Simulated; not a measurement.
# Eu, a composed functional: a self-consistent calculation at fixed positions

Program: an electronic-structure code (development build), plane waves with its own PAW datasets. The system is an isolated atom, molecule or cluster in a periodic box.

## Input

Lengths are in Å, energies in eV and positions fractional. Keys for the starting density, mixing and convergence are left out.

```yaml
crystal:
  lattice:
    - [8.401974, 0.0, 0.0]
    - [0.0, 10.348993, 0.0]
    - [0.0, 0.0, 10.483157]
  atoms:
    - { symbol: Eu, position: [0.260631, 0.605421, 0.424293] }
kpoints:
  mp_grid: { grid: [1, 1, 1], shift: [0.0, 0.0, 0.0] }
magnetization:
  spin_polarized: false
scf:
  occupations: { method: gaussian, width: 0.0102 }
  lower_state_search: "off"
hamiltonian:
  pseudopotentials: { kind: paw }
  xc: { exchange: { pbe: 0.3, rpw86: 0.7 }, correlation: lda }
basis:
  ecutwfc: 420
```

## Result

- Free energy: -8875.1917 eV per cell, -8875.1917 eV per atom (its zero depends on the PAW datasets)
- Energy extrapolated to zero smearing: -8875.1888 eV per cell
- Valence electrons: 17
- k-points at the start of the run: 1
- Spin: not polarised

Electrons near each atom are the smooth valence density's integral over a sphere (radii in Å: Eu 1.40). The spheres may overlap, only waves up to 11 Å⁻¹ are summed, and the values aren't ionic charges.

| Atom | Electrons |
|---|---|
| Eu 1 | 14.65 |

Long-wave Fourier components of the smooth valence density, as its integral over the cell times exp(-iG·r), in electrons:

| h k l | d, Å | Re | Im |
|---|---|---|---|
| 0 0 1 | 10.483 | -14.1 | -7.27 |
| 0 1 0 | 10.349 | -12.5 | 9.75 |
| 1 0 0 | 8.402 | -1.02 | -15.3 |
| 0 1 1 | 7.365 | 14.7 | -2.77 |
| 0 1 -1 | 7.365 | 6.26 | -13.5 |
| 1 0 1 | 6.556 | -5.75 | 13.3 |
| 1 0 -1 | 6.556 | 7.46 | 12.4 |
| 1 1 0 | 6.523 | 9.61 | 10.8 |
| 1 -1 0 | 6.523 | -8.10 | 11.9 |
| 1 1 1 | 5.538 | -3.44 | -13.3 |
| 1 1 -1 | 5.538 | -12.8 | -4.91 |
| 1 -1 1 | 5.538 | 12.0 | -6.57 |
| 1 -1 -1 | 5.538 | 1.64 | -13.6 |
| 0 0 2 | 5.242 | 7.82 | 11.0 |

A later search on this cell and these settings reached a state 92 meV per atom lower, so the state above isn't the ground state.
